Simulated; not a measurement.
# RuCrAs6, r2SCAN: a self-consistent calculation at fixed positions

Program: an electronic-structure code (development build), plane waves with its own PAW datasets. The cell is a known structure type with other elements put in, at an estimated volume. It was generated, and needn't be a real material.

## Input

Lengths are in Å, energies in eV and positions fractional. Keys for the starting density, mixing and convergence are left out.

```yaml
crystal:
  lattice:
    - [0.0, 6.615281, 0.0]
    - [6.615281, 0.0, 0.0]
    - [3.30764, 3.30764, -5.046656]
  atoms:
    - { symbol: Ru, position: [0.0, 0.0, 0.0] }
    - { symbol: Cr, position: [0.5, 0.5, 0.0] }
    - { symbol: As, position: [0.244, 0.244, 0.0] }
    - { symbol: As, position: [0.244, 0.756, 0.0] }
    - { symbol: As, position: [0.756, 0.756, 0.0] }
    - { symbol: As, position: [0.756, 0.244, 0.0] }
    - { symbol: As, position: [0.216, 0.216, 0.568] }
    - { symbol: As, position: [0.784, 0.784, 0.432] }
kpoints:
  mp_grid: { grid: [3, 3, 4], shift: [0.0, 0.0, 0.5] }
magnetization:
  spin_polarized: false
scf:
  occupations: { method: fermi_dirac }
  lower_state_search: "off"
hamiltonian:
  pseudopotentials: { kind: paw }
  xc: r2scan
basis:
  ecutwfc: 500
```

## Result

- Free energy: -38452.4055 eV per cell, -4806.5507 eV per atom (its zero depends on the PAW datasets)
- Energy extrapolated to zero smearing: -38452.2175 eV per cell
- Valence electrons: 120
- k-points at the start of the run: 12
- Spin: not polarised

Electrons near each atom are the smooth valence density's integral over a sphere (radii in Å: Ru 1.40, Cr 1.40, As 1.40). The spheres may overlap, only waves up to 11 Å⁻¹ are summed, and the values aren't ionic charges.

| Atom | Electrons |
|---|---|
| Ru 1 | 16.28 |
| Cr 2 | 13.38 |
| As 3 | 14.05 |
| As 4 | 14.05 |
| As 5 | 14.05 |
| As 6 | 14.05 |
| As 7 | 14.04 |
| As 8 | 14.04 |

Long-wave Fourier components of the smooth valence density, as its integral over the cell times exp(-iG·r), in electrons:

| h k l | d, Å | Re | Im |
|---|---|---|---|
| 0 1 0 | 5.533 | 8.83 | 0.00 |
| 1 0 0 | 5.533 | 8.83 | 0.00 |
| 0 1 1 | 5.533 | 8.83 | 0.00 |
| 1 0 1 | 5.533 | 8.83 | 0.00 |
| 0 0 1 | 5.047 | 52.7 | 0.00 |
| 1 1 1 | 4.678 | 49.2 | 0.00 |
| 1 -1 0 | 4.678 | 49.2 | 0.00 |
| 1 1 0 | 3.431 | 1.36 | 0.00 |
| 1 -1 1 | 3.431 | 1.36 | 0.00 |
| 1 -1 -1 | 3.431 | 1.36 | 0.00 |
| 1 1 2 | 3.431 | 1.36 | 0.00 |
| 0 2 1 | 3.308 | -0.67 | 0.00 |
| 2 0 1 | 3.308 | -0.67 | 0.00 |
| 0 1 2 | 2.999 | -10.1 | 0.00 |

This state isn't known to be the ground state.
